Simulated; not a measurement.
# In2Sb4Se8Br2, PBE: a self-consistent calculation at fixed positions

Program: an electronic-structure code (development build), plane waves with its own PAW datasets. The cell is strained, with displaced atoms. It was generated, and needn't be a real material.

## Input

Lengths are in Å, energies in eV and positions fractional. Keys for the starting density, mixing and convergence are left out.

```yaml
crystal:
  lattice:
    - [-0.014715, 3.962521, 0.084041]
    - [10.24156, -2.01945, -0.209576]
    - [-4.523254, 1.777666, -9.929955]
  atoms:
    - { symbol: In, position: [0.385269, 0.136278, 0.446481] }
    - { symbol: In, position: [0.641595, 0.866056, 0.537362] }
    - { symbol: Sb, position: [0.075351, 0.356462, 0.216467] }
    - { symbol: Sb, position: [0.940162, 0.672131, 0.794972] }
    - { symbol: Sb, position: [0.230218, 0.688413, 0.059851] }
    - { symbol: Sb, position: [0.744533, 0.305849, 0.909459] }
    - { symbol: Se, position: [0.171648, 0.098667, 0.666212] }
    - { symbol: Se, position: [0.786129, 0.906409, 0.299216] }
    - { symbol: Se, position: [0.589371, 0.468539, 0.143335] }
    - { symbol: Se, position: [0.349725, 0.491561, 0.863236] }
    - { symbol: Se, position: [0.438614, 0.11354, 0.212462] }
    - { symbol: Se, position: [0.555863, 0.844664, 0.777961] }
    - { symbol: Se, position: [0.118716, 0.175507, 0.959752] }
    - { symbol: Se, position: [0.891545, 0.824295, 0.986683] }
    - { symbol: Br, position: [0.831482, 0.340861, 0.525156] }
    - { symbol: Br, position: [0.069318, 0.691105, 0.501652] }
kpoints:
  mp_grid: { grid: [5, 2, 2], shift: [0.0, 0.5, 0.5] }
magnetization:
  spin_polarized: false
scf:
  occupations: { method: fermi_dirac }
  lower_state_search: "off"
hamiltonian:
  pseudopotentials: { kind: paw }
  xc: pbe
basis:
  ecutwfc: 420
```

## Result

- Free energy: -86450.8450 eV per cell, -5403.1778 eV per atom (its zero depends on the PAW datasets)
- Energy extrapolated to zero smearing: -86450.8175 eV per cell
- Valence electrons: 228
- k-points at the start of the run: 10
- Spin: not polarised

Electrons near each atom are the smooth valence density's integral over a sphere (radii in Å: In 1.40, Sb 1.40, Se 1.40, Br 1.40). The spheres may overlap, only waves up to 11 Å⁻¹ are summed, and the values aren't ionic charges.

| Atom | Electrons |
|---|---|
| In 1 | 11.53 |
| In 2 | 11.40 |
| Sb 3 | 13.08 |
| Sb 4 | 13.52 |
| Sb 5 | 13.15 |
| Sb 6 | 13.17 |
| Se 7 | 14.96 |
| Se 8 | 14.88 |
| Se 9 | 15.29 |
| Se 10 | 15.19 |
| Se 11 | 14.92 |
| Se 12 | 15.03 |
| Se 13 | 15.15 |
| Se 14 | 15.59 |
| Br 15 | 6.16 |
| Br 16 | 6.17 |

Long-wave Fourier components of the smooth valence density, as its integral over the cell times exp(-iG·r), in electrons:

| h k l | d, Å | Re | Im |
|---|---|---|---|
| 0 0 1 | 10.038 | 39.2 | 5.57 |
| 0 1 0 | 9.390 | 13.8 | 0.05 |
| 0 1 -1 | 8.831 | -12.8 | 2.66 |
| 0 1 1 | 5.801 | -50.1 | -0.46 |
| 0 1 -2 | 5.411 | 0.66 | 1.86 |
| 0 2 -1 | 5.103 | -22.9 | 19.1 |
| 0 0 2 | 5.019 | -3.07 | 7.85 |
| 0 2 0 | 4.695 | -18.2 | 7.63 |
| 0 2 -2 | 4.416 | -19.4 | 5.01 |
| 1 0 0 | 3.876 | -0.21 | -1.22 |
| 1 -1 1 | 3.851 | 4.02 | 6.50 |
| 0 1 2 | 3.837 | -3.63 | 0.93 |
| 1 -1 0 | 3.794 | 22.7 | -0.17 |
| 0 2 1 | 3.722 | -3.57 | -11.0 |

This state isn't known to be the ground state.
